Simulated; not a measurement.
# Li2Er2F8, PBE: a self-consistent calculation at fixed positions

Program: an electronic-structure code (development build), plane waves with its own PAW datasets. The cell is a slab in vacuum. It was generated, and needn't be a real material.

## Input

Lengths are in Å, energies in eV and positions fractional. Keys for the starting density, mixing and convergence are left out.

```yaml
crystal:
  lattice:
    - [4.789472, 0.0, 0.0]
    - [-0.27066, -4.945245, 0.0]
    - [0.0, 0.0, 14.928165]
  atoms:
    - { symbol: Li, position: [0.147279, 0.114488, 0.053882] }
    - { symbol: Li, position: [0.19239, 0.567478, 0.208156] }
    - { symbol: Er, position: [0.695654, 0.599755, 0.034224] }
    - { symbol: Er, position: [0.703238, 0.051132, 0.205682] }
    - { symbol: F, position: [0.861981, 0.928138, 0.100829] }
    - { symbol: F, position: [0.320247, 0.290569, 0.267705] }
    - { symbol: F, position: [0.469072, 0.2335, 0.102862] }
    - { symbol: F, position: [0.006019, 0.867417, 0.273129] }
    - { symbol: F, position: [0.466223, 0.738714, 0.159021] }
    - { symbol: F, position: [0.523547, 0.874608, 0.327275] }
    - { symbol: F, position: [0.90153, 0.451863, 0.140684] }
    - { symbol: F, position: [0.866558, 0.278748, 0.321787] }
kpoints:
  mp_grid: { grid: [4, 4, 1], shift: [0.0, 0.0, 0.0] }
magnetization:
  spin_polarized: false
scf:
  occupations: { method: fermi_dirac, width: 0.0223 }
  lower_state_search: "off"
hamiltonian:
  pseudopotentials: { kind: paw }
  xc: pbe
basis:
  ecutwfc: 420
```

## Result

- Free energy: -31052.1529 eV per cell, -2587.6794 eV per atom (its zero depends on the PAW datasets)
- Energy extrapolated to zero smearing: -31052.0780 eV per cell
- Valence electrons: 106
- k-points at the start of the run: 10
- Spin: not polarised

Electrons near each atom are the smooth valence density's integral over a sphere (radii in Å: Li 1.40, Er 1.40, F 0.96). The spheres may overlap, only waves up to 11 Å⁻¹ are summed, and the values aren't ionic charges.

| Atom | Electrons |
|---|---|
| Li 1 | 3.76 |
| Li 2 | 4.84 |
| Er 3 | 20.32 |
| Er 4 | 20.79 |
| F 5 | 6.94 |
| F 6 | 6.60 |
| F 7 | 6.78 |
| F 8 | 6.66 |
| F 9 | 6.83 |
| F 10 | 6.52 |
| F 11 | 6.79 |
| F 12 | 6.51 |

Long-wave Fourier components of the smooth valence density, as the integral over the cell of the density times exp(-iG·r), in electrons:

| h k l | d, Å | Re | Im |
|---|---|---|---|
| 0 0 1 | 14.928 | 41.2 | -74.9 |
| 0 0 2 | 7.464 | -20.5 | -33.3 |
| 0 0 3 | 4.976 | 1.67 | -1.34 |
| 0 1 0 | 4.945 | 7.98 | 2.04 |
| 1 0 0 | 4.782 | -10.7 | 35.9 |
| 0 1 1 | 4.694 | -13.7 | -8.39 |
| 0 1 -1 | 4.694 | -5.32 | 23.6 |
| 1 0 1 | 4.554 | 13.1 | 27.2 |
| 1 0 -1 | 4.554 | -27.2 | 15.7 |
| 0 1 2 | 4.122 | -21.9 | 12.6 |
| 0 1 -2 | 4.122 | -26.9 | 10.4 |
| 1 0 2 | 4.027 | 13.7 | 10.4 |
| 1 0 -2 | 4.027 | -17.9 | -1.22 |
| 0 0 4 | 3.732 | 6.64 | -15.1 |

This state isn't known to be the ground state. Spin polarisation was switched off, and a magnetic state may lie much lower.
